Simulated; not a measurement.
# Ir2Ni2Eu2, HSE06: a self-consistent calculation at fixed positions

Program: an electronic-structure code (development build), plane waves with its own PAW datasets. The cell is a known structure type with other elements put in, at an estimated volume. It was generated, and needn't be a real material.

## Input

Lengths are in Å, energies in eV and positions fractional. Keys for the starting density, mixing and convergence are left out.

```yaml
crystal:
  lattice:
    - [2.08127, 3.604863, 0.0]
    - [-2.08127, 3.604863, 0.0]
    - [0.0, 0.0, 7.565499]
  atoms:
    - { symbol: Ir, position: [0.3333, 0.3334, 0.25] }
    - { symbol: Ir, position: [0.6666, 0.6667, 0.75] }
    - { symbol: Ni, position: [0.3333, 0.3334, 0.75] }
    - { symbol: Ni, position: [0.6666, 0.6667, 0.25] }
    - { symbol: Eu, position: [0.0, 0.0, 0.0] }
    - { symbol: Eu, position: [0.0, 0.0, 0.5] }
kpoints:
  mp_grid: { grid: [3, 3, 1], shift: [0, 0, 0] }
magnetization:
  spin_polarized: false
scf:
  occupations: { method: fermi_dirac }
hamiltonian:
  pseudopotentials: { kind: paw }
  xc: hse06
basis:
  ecutwfc: 420
```

## Result

The hybrid ran on the mesh above. Its free energy and density were then corrected to a 5×5×3 mesh, by adding the change that a PBE run showed between the two meshes.

- Free energy: -53073.1060 eV per cell, -8845.5177 eV per atom (its zero depends on the PAW datasets)
- Valence electrons: 104
- k-points at the start of the run: 4
- Spin: not polarised

Electrons near each atom are the smooth valence density's integral over a sphere (radii in Å: Ir 1.40, Ni 1.38, Eu 1.40). The spheres may overlap, only waves up to 11 Å⁻¹ are summed, and the values aren't ionic charges.

| Atom | Electrons |
|---|---|
| Ir 1 | 16.11 |
| Ir 2 | 16.11 |
| Ni 3 | 18.02 |
| Ni 4 | 18.02 |
| Eu 5 | 14.65 |
| Eu 6 | 14.65 |

Long-wave Fourier components of the smooth valence density, as its integral over the cell times exp(-iG·r), in electrons:

| h k l | d, Å | Re | Im |
|---|---|---|---|
| 0 0 2 | 3.783 | -31.4 | 0.00 |
| 0 1 0 | 3.605 | -4.47 | 0.01 |
| 1 0 0 | 3.605 | -4.47 | -0.01 |
| 1 1 0 | 3.605 | -4.45 | 0.00 |
| 0 1 1 | 3.254 | 5.91 | 0.00 |
| 0 1 -1 | 3.254 | -5.91 | 0.00 |
| 1 0 1 | 3.254 | 5.91 | 0.00 |
| 1 0 -1 | 3.254 | -5.91 | 0.00 |
| 1 1 1 | 3.254 | -5.92 | 0.00 |
| 1 1 -1 | 3.254 | 5.92 | 0.00 |
| 0 1 2 | 2.610 | 37.7 | -0.01 |
| 0 1 -2 | 2.610 | 37.7 | -0.01 |
| 1 0 2 | 2.610 | 37.7 | 0.01 |
| 1 0 -2 | 2.610 | 37.7 | 0.01 |

A later search on this cell and these settings reached a lower state, so the state above isn't the ground state.
